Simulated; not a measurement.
# NdBaFe2O5, PBE: a self-consistent calculation at fixed positions

Program: an electronic-structure code (development build), plane waves with its own PAW datasets. The cell matches entry 4113934 of the Crystallography Open Database, at 0.989 times its volume per atom.

## Input

Lengths are in Å, energies in eV and positions fractional. Keys for the starting density, mixing and convergence are left out.

```yaml
crystal:
  lattice:
    - [3.95443403, 0.0, 0.0]
    - [0.0, 3.94306719, 0.0]
    - [0.0, 0.0, 7.61955664]
  atoms:
    - { symbol: Nd, position: [0.0, 0.0, 0.5], spin: 3.0 }
    - { symbol: Ba, position: [0.0, 0.0, 0.0] }
    - { symbol: Fe, position: [0.5, 0.5, 0.25897], spin: 4.0 }
    - { symbol: Fe, position: [0.5, 0.5, 0.74103], spin: 4.0 }
    - { symbol: O, position: [0.5, 0.5, 0.0] }
    - { symbol: O, position: [0.5, 0.0, 0.30515] }
    - { symbol: O, position: [0.5, 0.0, 0.69485] }
    - { symbol: O, position: [0.0, 0.5, 0.30424] }
    - { symbol: O, position: [0.0, 0.5, 0.69576] }
kpoints:
  mp_grid: { grid: [5, 5, 3], shift: [0.0, 0.0, 0.0] }
magnetization:
  spin_polarized: true
scf:
  occupations: { method: cold, width: 0.0171 }
hamiltonian:
  pseudopotentials: { kind: paw }
  xc: pbe
basis:
  ecutwfc: 420
```

## Result

- Free energy: -25085.5436 eV per cell, -2787.2826 eV per atom (its zero depends on the PAW datasets)
- Energy extrapolated to zero smearing: -25085.5436 eV per cell
- Valence electrons: 86
- k-points at the start of the run: 38 (the crystal's symmetry wasn't imposed)
- Spin: collinear
- Total spin moment of the cell: about 5.3 μB

Electrons near each atom are the smooth valence density's integral over a sphere (radii in Å: Nd 1.40, Ba 1.40, Fe 1.40, O 0.95). The spheres may overlap, only waves up to 11 Å⁻¹ are summed, and the values aren't ionic charges. The spin moments are the program's own, from other spheres that don't overlap.

| Atom | Electrons | Spin moment, μB |
|---|---|---|
| Nd 1 | 11.55 | -2.88 |
| Ba 2 | 7.39 | -0.01 |
| Fe 3 | 15.94 | 3.29 |
| Fe 4 | 15.94 | 3.29 |
| O 5 | 5.67 | 0.28 |
| O 6 | 5.68 | 0.20 |
| O 7 | 5.68 | 0.20 |
| O 8 | 5.68 | 0.19 |
| O 9 | 5.68 | 0.19 |

Long-wave Fourier components of the smooth valence density, as the integral over the cell of the density times exp(-iG·r), in electrons:

| h k l | d, Å | Re | Im |
|---|---|---|---|
| 0 0 1 | 7.620 | -7.61 | 0.00 |
| 1 0 0 | 3.954 | -16.9 | 0.00 |
| 0 1 0 | 3.943 | -16.9 | 0.00 |
| 0 0 2 | 3.810 | -22.3 | 0.00 |
| 1 0 1 | 3.510 | -6.92 | 0.00 |
| 1 0 -1 | 3.510 | -6.92 | 0.00 |
| 0 1 1 | 3.502 | -7.02 | 0.00 |
| 0 1 -1 | 3.502 | -7.02 | 0.00 |
| 1 1 0 | 2.792 | 17.7 | 0.00 |
| 1 -1 0 | 2.792 | 17.7 | 0.00 |
| 1 0 2 | 2.744 | 25.7 | 0.00 |
| 1 0 -2 | 2.744 | 25.7 | 0.00 |
| 0 1 2 | 2.740 | 25.8 | 0.00 |
| 0 1 -2 | 2.740 | 25.8 | 0.00 |

This state isn't known to be the ground state. An open f shell has many self-consistent states, and a run often ends in a higher one.
